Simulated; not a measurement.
# Sb2O8K6, r2SCAN: a self-consistent calculation at fixed positions

Program: an electronic-structure code (development build), plane waves with its own PAW datasets. The cell matches entry 2012333 of the Crystallography Open Database, at 1.009 times its volume per atom.

## Input

Lengths are in Å, energies in eV and positions fractional. Keys for the starting density, mixing and convergence are left out.

```yaml
crystal:
  lattice:
    - [5.814557, 0.0, 0.0]
    - [0.0, 6.613155, 0.0]
    - [-1.804498, 0.0, 5.125859]
  atoms:
    - { symbol: Sb, position: [0.5, 0.86977, 0.25] }
    - { symbol: Sb, position: [0.5, 0.13023, 0.75] }
    - { symbol: O, position: [0.2733, 0.3322, 0.5407] }
    - { symbol: O, position: [0.7267, 0.3322, 0.9593] }
    - { symbol: O, position: [0.7267, 0.6678, 0.4593] }
    - { symbol: O, position: [0.2733, 0.6678, 0.0407] }
    - { symbol: O, position: [0.3045, 0.0986, 0.0005] }
    - { symbol: O, position: [0.6955, 0.0986, 0.4995] }
    - { symbol: O, position: [0.6955, 0.9014, 0.9995] }
    - { symbol: O, position: [0.3045, 0.9014, 0.5005] }
    - { symbol: K, position: [0.5, 0.3832, 0.25] }
    - { symbol: K, position: [0.5, 0.6168, 0.75] }
    - { symbol: K, position: [0.0, 0.1253, 0.25] }
    - { symbol: K, position: [0.0, 0.8747, 0.75] }
    - { symbol: K, position: [0.0, 0.6099, 0.25] }
    - { symbol: K, position: [0.0, 0.3901, 0.75] }
kpoints:
  mp_grid: { grid: [4, 3, 4], shift: [0.5, 0.5, 0.0] }
magnetization:
  spin_polarized: false
scf:
  occupations: { method: gaussian, width: 0.0196 }
  lower_state_search: "off"
hamiltonian:
  pseudopotentials: { kind: paw }
  xc: r2scan
basis:
  ecutwfc: 500
```

## Result

- Free energy: -26802.4513 eV per cell, -1675.1532 eV per atom (its zero depends on the PAW datasets)
- Energy extrapolated to zero smearing: -26802.4513 eV per cell
- Valence electrons: 132
- k-points at the start of the run: 16
- Spin: not polarised

Electrons near each atom are the smooth valence density's integral over a sphere (radii in Å: Sb 1.40, O 0.95, K 1.40). The spheres may overlap, only waves up to 11 Å⁻¹ are summed, and the values aren't ionic charges.

| Atom | Electrons |
|---|---|
| Sb 1 | 13.77 |
| Sb 2 | 13.77 |
| O 3 | 5.83 |
| O 4 | 5.83 |
| O 5 | 5.83 |
| O 6 | 5.83 |
| O 7 | 5.80 |
| O 8 | 5.80 |
| O 9 | 5.80 |
| O 10 | 5.80 |
| K 11 | 8.27 |
| K 12 | 8.27 |
| K 13 | 8.24 |
| K 14 | 8.24 |
| K 15 | 8.13 |
| K 16 | 8.13 |

Long-wave Fourier components of the smooth valence density, as its integral over the cell times exp(-iG·r), in electrons:

| h k l | d, Å | Re | Im |
|---|---|---|---|
| 0 1 0 | 6.613 | 12.4 | 0.00 |
| 1 0 0 | 5.485 | -20.7 | 0.00 |
| 1 1 0 | 4.222 | -10.1 | 0.00 |
| 1 -1 0 | 4.222 | -10.1 | 0.00 |
| 0 1 1 | 4.051 | 10.6 | 0.00 |
| 0 1 -1 | 4.051 | -10.6 | 0.00 |
| 1 1 -1 | 3.765 | 14.3 | 0.00 |
| 1 -1 -1 | 3.765 | -14.3 | 0.00 |
| 0 2 0 | 3.307 | -1.87 | 0.00 |
| 1 1 1 | 2.914 | -1.60 | 0.00 |
| 1 -1 1 | 2.914 | 1.60 | 0.00 |
| 1 2 0 | 2.832 | 1.29 | 0.00 |
| 1 -2 0 | 2.832 | 1.29 | 0.00 |
| 0 2 1 | 2.779 | 3.06 | 0.00 |

This state isn't known to be the ground state.
